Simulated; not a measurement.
# La4S2Fe4, PBE0: a self-consistent calculation at fixed positions

Program: an electronic-structure code (development build), plane waves with its own PAW datasets. The cell is a known structure type with other elements put in, at an estimated volume. It was generated, and needn't be a real material.

## Input

Lengths are in Å, energies in eV and positions fractional. Keys for the starting density, mixing and convergence are left out.

```yaml
crystal:
  lattice:
    - [3.812618, 0.0, 0.0]
    - [-1.906309, 3.301827, 0.0]
    - [0.0, 0.0, 16.719251]
  atoms:
    - { symbol: La, position: [0.0, 0.0, 0.39078] }
    - { symbol: La, position: [0.0, 0.0, 0.89078] }
    - { symbol: La, position: [0.0, 0.0, 0.10922] }
    - { symbol: La, position: [0.0, 0.0, 0.60922] }
    - { symbol: S, position: [0.6667, 0.3333, 0.25] }
    - { symbol: S, position: [0.3334, 0.6667, 0.75] }
    - { symbol: Fe, position: [0.6667, 0.3333, 0.50262] }
    - { symbol: Fe, position: [0.3334, 0.6667, 0.00262] }
    - { symbol: Fe, position: [0.6667, 0.3333, 0.99738] }
    - { symbol: Fe, position: [0.3333, 0.6666, 0.49738] }
kpoints:
  mp_grid: { grid: [3, 3, 1], shift: [0, 0, 0] }
magnetization:
  spin_polarized: false
scf:
  occupations: { method: fermi_dirac }
hamiltonian:
  pseudopotentials: { kind: paw }
  xc: pbe0
basis:
  ecutwfc: 420
```

## Result

The hybrid ran on the mesh above. Its free energy and density were then corrected to a 5×5×1 mesh, by adding the change that a PBE run showed between the two meshes.

- Free energy: -44734.1603 eV per cell, -4473.4160 eV per atom (its zero depends on the PAW datasets)
- Valence electrons: 120
- k-points at the start of the run: 5
- Spin: not polarised

Electrons near each atom are the smooth valence density's integral over a sphere (radii in Å: La 1.40, S 1.32, Fe 1.40). The spheres may overlap, only waves up to 11 Å⁻¹ are summed, and the values aren't ionic charges.

| Atom | Electrons |
|---|---|
| La 1 | 8.28 |
| La 2 | 8.28 |
| La 3 | 8.28 |
| La 4 | 8.28 |
| S 5 | 5.26 |
| S 6 | 5.26 |
| Fe 7 | 16.51 |
| Fe 8 | 16.51 |
| Fe 9 | 16.51 |
| Fe 10 | 16.51 |

Long-wave Fourier components of the smooth valence density, as its integral over the cell times exp(-iG·r), in electrons:

| h k l | d, Å | Re | Im |
|---|---|---|---|
| 0 0 2 | 8.360 | 57.5 | 0.00 |
| 0 0 4 | 4.180 | 39.2 | 0.00 |
| 0 1 0 | 3.302 | -8.68 | 0.00 |
| 1 0 0 | 3.302 | -8.68 | 0.00 |
| 1 -1 0 | 3.302 | -8.69 | 0.01 |
| 0 1 1 | 3.239 | -4.60 | 0.00 |
| 0 1 -1 | 3.239 | 4.61 | 0.00 |
| 1 0 1 | 3.239 | 4.60 | 0.00 |
| 1 0 -1 | 3.239 | -4.61 | 0.01 |
| 1 -1 1 | 3.239 | -4.61 | 0.00 |
| 1 -1 -1 | 3.239 | 4.61 | 0.00 |
| 0 1 2 | 3.071 | -17.2 | 0.00 |
| 0 1 -2 | 3.071 | -17.2 | 0.00 |
| 1 0 2 | 3.071 | -17.2 | 0.00 |

This state isn't known to be the ground state.
